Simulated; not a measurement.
# Si2Ir2LaZr4P4, a composed functional: a self-consistent calculation at fixed positions

Program: an electronic-structure code (development build), plane waves with its own PAW datasets. The cell is a stack of two films. It was generated, and needn't be a real material.

## Input

Lengths are in Å, energies in eV and positions fractional. Keys for the starting density, mixing and convergence are left out.

```yaml
crystal:
  lattice:
    - [7.4986, 0.090584, -0.022837]
    - [1.11221, 3.679696, 0.054711]
    - [-0.029486, 0.146111, 9.631326]
  atoms:
    - { symbol: Si, position: [0.676089, 0.589012, 0.122685] }
    - { symbol: Si, position: [0.113393, 0.868087, 0.208236] }
    - { symbol: Ir, position: [0.807564, 0.048711, 0.232649] }
    - { symbol: Ir, position: [0.026269, 0.396157, 0.085259] }
    - { symbol: La, position: [0.41518, 0.180566, 0.162389] }
    - { symbol: Zr, position: [0.582925, 0.281833, 0.433167] }
    - { symbol: Zr, position: [0.02005, 0.581693, 0.548351] }
    - { symbol: Zr, position: [0.487957, 0.907484, 0.693114] }
    - { symbol: Zr, position: [0.961237, 0.150771, 0.829153] }
    - { symbol: P, position: [0.30123, 0.890151, 0.486717] }
    - { symbol: P, position: [0.784377, 0.233204, 0.624399] }
    - { symbol: P, position: [0.236477, 0.459834, 0.796378] }
    - { symbol: P, position: [0.67299, 0.685865, 0.907343] }
kpoints:
  mp_grid: { grid: [3, 5, 2], shift: [0.0, 0.0, 0.0] }
magnetization:
  spin_polarized: false
scf:
  occupations: { method: fermi_dirac }
  lower_state_search: "off"
hamiltonian:
  pseudopotentials: { kind: paw }
  xc: { exchange: r2scan, correlation: pbe }
basis:
  ecutwfc: 500
```

## Result

- Free energy: -51256.2588 eV per cell, -3942.7891 eV per atom (its zero depends on the PAW datasets)
- Energy extrapolated to zero smearing: -51256.1401 eV per cell
- Valence electrons: 121
- k-points at the start of the run: 16
- Spin: not polarised

Electrons near each atom are the smooth valence density's integral over a sphere (radii in Å: Si 1.40, Ir 1.40, La 1.40, Zr 1.40, P 1.39). The spheres may overlap, only waves up to 11 Å⁻¹ are summed, and the values aren't ionic charges.

| Atom | Electrons |
|---|---|
| Si 1 | 4.29 |
| Si 2 | 4.10 |
| Ir 3 | 16.43 |
| Ir 4 | 16.25 |
| La 5 | 8.51 |
| Zr 6 | 10.26 |
| Zr 7 | 9.83 |
| Zr 8 | 10.07 |
| Zr 9 | 10.10 |
| P 10 | 4.70 |
| P 11 | 5.13 |
| P 12 | 4.56 |
| P 13 | 4.87 |

Long-wave Fourier components of the smooth valence density, as its integral over the cell times exp(-iG·r), in electrons:

| h k l | d, Å | Re | Im |
|---|---|---|---|
| 0 0 1 | 9.628 | 2.33 | -9.94 |
| 1 0 0 | 7.151 | 12.8 | 13.3 |
| 1 0 -1 | 5.782 | 5.86 | 1.72 |
| 1 0 1 | 5.700 | 23.2 | -2.86 |
| 0 0 2 | 4.814 | -8.69 | -19.8 |
| 1 0 -2 | 4.021 | 8.26 | -0.93 |
| 1 0 2 | 3.966 | 0.57 | -14.8 |
| 1 1 0 | 3.752 | -6.20 | 3.53 |
| 0 1 0 | 3.665 | 5.28 | -18.2 |
| 2 0 0 | 3.575 | 19.2 | 1.97 |
| 1 1 1 | 3.525 | 6.94 | -15.0 |
| 1 1 -1 | 3.468 | -23.6 | -7.33 |
| 0 1 1 | 3.461 | -13.0 | -10.1 |
| 0 1 -1 | 3.390 | 7.34 | -3.82 |

This state isn't known to be the ground state.
